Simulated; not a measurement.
# Pb2Dy2Au2, r2SCAN: a self-consistent calculation at fixed positions

Program: an electronic-structure code (development build), plane waves with its own PAW datasets. The cell is a slab in vacuum. It was generated, and needn't be a real material.

## Input

Lengths are in Å, energies in eV and positions fractional. Keys for the starting density, mixing and convergence are left out.

```yaml
crystal:
  lattice:
    - [4.773281, 0.0, 0.0]
    - [0.007591, 4.994904, 0.0]
    - [0.0, 0.0, 22.09129136]
  atoms:
    - { symbol: Pb, position: [0.383343, 0.575304, 0.45395583] }
    - { symbol: Pb, position: [0.919655, 0.039234, 0.61067056] }
    - { symbol: Dy, position: [0.890479, 0.104768, 0.46617107], spin: 5.0 }
    - { symbol: Dy, position: [0.418005, 0.566286, 0.615233], spin: -5.0 }
    - { symbol: Au, position: [0.37824, 0.090085, 0.38476701] }
    - { symbol: Au, position: [0.866994, 0.55165, 0.53772575] }
kpoints:
  mp_grid: { grid: [4, 4, 1], shift: [0.0, 0.5, 0.0] }
magnetization:
  spin_polarized: true
scf:
  occupations: { method: fermi_dirac }
hamiltonian:
  pseudopotentials: { kind: paw }
  xc: r2scan
efield:
  axis: 3
  dipole_correction: true
  amplitude: -0.211
basis:
  ecutwfc: 500
```

## Result

- Free energy: -71406.5432 eV per cell, -11901.0905 eV per atom (its zero depends on the PAW datasets)
- Energy extrapolated to zero smearing: -71406.3844 eV per cell
- Valence electrons: 106
- k-points at the start of the run: 8
- Spin: collinear
- Total spin moment of the cell: about 0.1 μB

Electrons near each atom are the smooth valence density's integral over a sphere (radii in Å: Pb 1.40, Dy 1.40, Au 1.40). The spheres may overlap, only waves up to 11 Å⁻¹ are summed, and the values aren't ionic charges. The spin moments are the program's own, from other spheres that don't overlap.

| Atom | Electrons | Spin moment, μB |
|---|---|---|
| Pb 1 | 12.08 | 0.01 |
| Pb 2 | 12.10 | 0.00 |
| Dy 3 | 17.79 | 4.58 |
| Dy 4 | 17.74 | -4.51 |
| Au 5 | 17.81 | 0.00 |
| Au 6 | 18.02 | 0.00 |

Long-wave Fourier components of the smooth valence density, as the integral over the cell of the density times exp(-iG·r), in electrons:

| h k l | d, Å | Re | Im |
|---|---|---|---|
| 0 0 1 | 22.091 | -90.4 | 5.82 |
| 0 0 2 | 11.046 | 51.8 | -7.15 |
| 0 0 3 | 7.364 | -9.62 | 2.60 |
| 0 0 4 | 5.523 | -17.6 | 5.56 |
| 0 1 0 | 4.995 | -2.68 | -4.55 |
| 0 1 1 | 4.872 | -5.67 | -11.5 |
| 0 1 -1 | 4.872 | 14.2 | 18.5 |
| 1 0 0 | 4.773 | -0.81 | 1.18 |
| 1 0 1 | 4.666 | -10.8 | 1.99 |
| 1 0 -1 | 4.666 | 4.81 | -10.6 |
| 0 1 2 | 4.551 | 7.65 | 22.4 |
| 0 1 -2 | 4.551 | -23.2 | -24.7 |
| 0 0 5 | 4.418 | 22.5 | -13.4 |
| 1 0 2 | 4.382 | 24.5 | 1.80 |

This state isn't known to be the ground state. An open f shell has many self-consistent states, and a run often ends in a higher one.
